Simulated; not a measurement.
# LuBi2O4Br, PBE0: a self-consistent calculation at fixed positions

Program: an electronic-structure code (development build), plane waves with its own PAW datasets. The cell matches entry 1526531 of the Crystallography Open Database, at 0.977 times its volume per atom.

## Input

Lengths are in Å, energies in eV and positions fractional. Keys for the starting density, mixing and convergence are left out.

```yaml
crystal:
  lattice:
    - [3.811275, 0.0, 0.0]
    - [0.0, 3.811275, 0.0]
    - [0.0, 0.0, 9.049893]
  atoms:
    - { symbol: Lu, position: [0.0, 0.0, 0.0] }
    - { symbol: Bi, position: [0.5, 0.5, 0.7293] }
    - { symbol: Bi, position: [0.5, 0.5, 0.2707] }
    - { symbol: O, position: [0.5, 0.0, 0.854] }
    - { symbol: O, position: [0.0, 0.5, 0.854] }
    - { symbol: O, position: [0.5, 0.0, 0.146] }
    - { symbol: O, position: [0.0, 0.5, 0.146] }
    - { symbol: Br, position: [0.0, 0.0, 0.5] }
kpoints:
  mp_grid: { grid: [3, 3, 1], shift: [0, 0, 0] }
magnetization:
  spin_polarized: false
scf:
  occupations: { method: fermi_dirac }
hamiltonian:
  pseudopotentials: { kind: paw }
  xc: pbe0
basis:
  ecutwfc: 420
```

## Result

The hybrid ran on the mesh above. Its free energy and density were then corrected to a 5×5×2 mesh, by adding the change that a PBE run showed between the two meshes.

- Free energy: -44584.1561 eV per cell, -5573.0195 eV per atom (its zero depends on the PAW datasets)
- Valence electrons: 86
- k-points at the start of the run: 3
- Spin: not polarised

Electrons near each atom are the smooth valence density's integral over a sphere (radii in Å: Lu 1.40, Bi 1.40, O 0.95, Br 1.40). The spheres may overlap, only waves up to 11 Å⁻¹ are summed, and the values aren't ionic charges.

| Atom | Electrons |
|---|---|
| Lu 1 | 22.98 |
| Bi 2 | 12.75 |
| Bi 3 | 12.75 |
| O 4 | 5.77 |
| O 5 | 5.77 |
| O 6 | 5.77 |
| O 7 | 5.77 |
| Br 8 | 6.12 |

Long-wave Fourier components of the smooth valence density, as its integral over the cell times exp(-iG·r), in electrons:

| h k l | d, Å | Re | Im |
|---|---|---|---|
| 0 0 1 | 9.050 | 28.0 | 0.00 |
| 0 0 2 | 4.525 | -1.02 | 0.00 |
| 0 1 0 | 3.811 | 4.22 | 0.00 |
| 1 0 0 | 3.811 | 4.22 | 0.00 |
| 0 1 1 | 3.513 | 17.5 | 0.00 |
| 0 1 -1 | 3.513 | 17.5 | 0.00 |
| 1 0 1 | 3.513 | 17.5 | 0.00 |
| 1 0 -1 | 3.513 | 17.5 | 0.00 |
| 0 0 3 | 3.017 | 3.50 | 0.00 |
| 0 1 2 | 2.915 | 34.3 | 0.00 |
| 0 1 -2 | 2.915 | 34.3 | 0.00 |
| 1 0 2 | 2.915 | 34.3 | 0.00 |
| 1 0 -2 | 2.915 | 34.3 | 0.00 |
| 1 1 0 | 2.695 | 15.4 | 0.00 |

This state isn't known to be the ground state.
